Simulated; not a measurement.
# Cl3Be2, r2SCAN: a self-consistent calculation at fixed positions

Program: an electronic-structure code (development build), plane waves with its own PAW datasets. The cell is a crystal's, with a point defect. It was generated, and needn't be a real material.

## Input

Lengths are in Å, energies in eV and positions fractional. Keys for the starting density, mixing and convergence are left out.

```yaml
crystal:
  lattice:
    - [0.015295, 0.024104, 5.160012]
    - [5.237101, -0.002519, 0.015464]
    - [2.608566, 4.802464, -2.549662]
  atoms:
    - { symbol: Cl, position: [0.103114, 0.097116, 0.218617] }
    - { symbol: Cl, position: [0.886941, 0.908678, 0.773546] }
    - { symbol: Cl, position: [0.38732, 0.332734, 0.765218] }
    - { symbol: Be, position: [0.245297, 0.005912, 0.99893] }
    - { symbol: Be, position: [0.757532, 0.992771, 0.006874] }
kpoints:
  mp_grid: { grid: [4, 4, 4], shift: [0.0, 0.0, 0.0] }
magnetization:
  spin_polarized: false
scf:
  occupations: { method: fermi_dirac }
  lower_state_search: "off"
hamiltonian:
  pseudopotentials: { kind: paw }
  xc: r2scan
basis:
  ecutwfc: 500
```

## Result

- Free energy: -3441.9465 eV per cell, -688.3893 eV per atom (its zero depends on the PAW datasets)
- Energy extrapolated to zero smearing: -3441.8874 eV per cell
- Valence electrons: 25
- k-points at the start of the run: 36
- Spin: not polarised

Electrons near each atom are the smooth valence density's integral over a sphere (radii in Å: Cl 1.28, Be 1.31). The spheres may overlap, only waves up to 11 Å⁻¹ are summed, and the values aren't ionic charges.

| Atom | Electrons |
|---|---|
| Cl 1 | 6.36 |
| Cl 2 | 6.33 |
| Cl 3 | 6.28 |
| Be 4 | 2.30 |
| Be 5 | 2.34 |

Long-wave Fourier components of the smooth valence density, as its integral over the cell times exp(-iG·r), in electrons:

| h k l | d, Å | Re | Im |
|---|---|---|---|
| 0 0 1 | 4.816 | 4.60 | 5.32 |
| 0 1 0 | 4.603 | 8.09 | -4.67 |
| 0 1 1 | 4.599 | 2.15 | -3.03 |
| 1 0 0 | 4.566 | 4.14 | -3.09 |
| 1 0 -1 | 4.531 | 4.02 | 3.61 |
| 1 1 0 | 3.687 | 1.79 | 4.35 |
| 1 -1 -1 | 3.665 | 1.27 | -4.16 |
| 1 1 1 | 2.936 | -9.39 | -0.53 |
| 1 -1 0 | 2.927 | 9.98 | -0.84 |
| 1 1 -1 | 2.919 | 9.91 | 0.92 |
| 1 -1 -2 | 2.906 | -9.34 | 0.50 |
| 0 1 -1 | 2.738 | 2.12 | 0.99 |
| 1 0 1 | 2.737 | -1.08 | -2.63 |
| 0 1 2 | 2.736 | -3.28 | 2.03 |

This state isn't known to be the ground state.
